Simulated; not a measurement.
# Ca2Si4Er4, a composed functional: a self-consistent calculation at fixed positions

Program: an electronic-structure code (development build), plane waves with its own PAW datasets. The cell is a known structure type with other elements put in, at an estimated volume. It was generated, and needn't be a real material.

## Input

Lengths are in Å, energies in eV and positions fractional. Keys for the starting density, mixing and convergence are left out.

```yaml
crystal:
  lattice:
    - [0.0, 4.33376969, 0.0]
    - [5.47104355, -2.16688484, 0.0]
    - [-0.50624042, 2.16688484, -9.12503895]
  atoms:
    - { symbol: Ca, position: [0.2715, 0.9142, 0.3712] }
    - { symbol: Ca, position: [0.7285, 0.0858, 0.6288] }
    - { symbol: Si, position: [0.3537, 0.2705, 0.5631] }
    - { symbol: Si, position: [0.6463, 0.7295, 0.4369] }
    - { symbol: Si, position: [0.4951, 0.867, 0.8768] }
    - { symbol: Si, position: [0.5049, 0.133, 0.1232] }
    - { symbol: Er, position: [0.99902, 0.67164, 0.6736] }
    - { symbol: Er, position: [0.00098, 0.32836, 0.3264] }
    - { symbol: Er, position: [0.18866, 0.26872, 0.8914] }
    - { symbol: Er, position: [0.81134, 0.73128, 0.1086] }
kpoints:
  mp_grid: { grid: [5, 4, 2], shift: [0.5, 0.5, 0.5] }
magnetization:
  spin_polarized: false
scf:
  occupations: { method: cold, width: 0.0118 }
  lower_state_search: "off"
hamiltonian:
  pseudopotentials: { kind: paw }
  xc: { exchange: pbe, correlation: pbe }
basis:
  ecutwfc: 420
```

## Result

- Free energy: -54520.2273 eV per cell, -5452.0227 eV per atom (its zero depends on the PAW datasets)
- Energy extrapolated to zero smearing: -54520.2283 eV per cell
- Valence electrons: 124
- k-points at the start of the run: 20
- Spin: not polarised

Electrons near each atom are the smooth valence density's integral over a sphere (radii in Å: Ca 1.40, Si 1.40, Er 1.40). The spheres may overlap, only waves up to 11 Å⁻¹ are summed, and the values aren't ionic charges.

| Atom | Electrons |
|---|---|
| Ca 1 | 9.11 |
| Ca 2 | 9.11 |
| Si 3 | 3.54 |
| Si 4 | 3.54 |
| Si 5 | 3.31 |
| Si 6 | 3.31 |
| Er 7 | 20.06 |
| Er 8 | 20.06 |
| Er 9 | 19.99 |
| Er 10 | 19.99 |

Long-wave Fourier components of the smooth valence density, as its integral over the cell times exp(-iG·r), in electrons:

| h k l | d, Å | Re | Im |
|---|---|---|---|
| 0 0 1 | 9.125 | -1.24 | 0.00 |
| 0 1 0 | 5.463 | -5.21 | 0.00 |
| 0 1 -1 | 4.806 | -0.79 | 0.00 |
| 0 1 1 | 4.577 | -2.11 | 0.00 |
| 0 0 2 | 4.562 | -10.4 | 0.00 |
| 1 0 0 | 3.951 | 38.2 | 0.00 |
| 1 -1 1 | 3.951 | 38.2 | 0.00 |
| 1 0 1 | 3.917 | 5.95 | 0.00 |
| 1 -1 0 | 3.917 | 5.95 | 0.00 |
| 0 1 -2 | 3.601 | -35.8 | 0.00 |
| 0 1 2 | 3.410 | 49.1 | 0.00 |
| 1 0 -1 | 3.391 | -14.9 | 0.00 |
| 1 -1 2 | 3.391 | -14.9 | 0.00 |
| 1 0 2 | 3.328 | 22.4 | 0.00 |

This state isn't known to be the ground state.
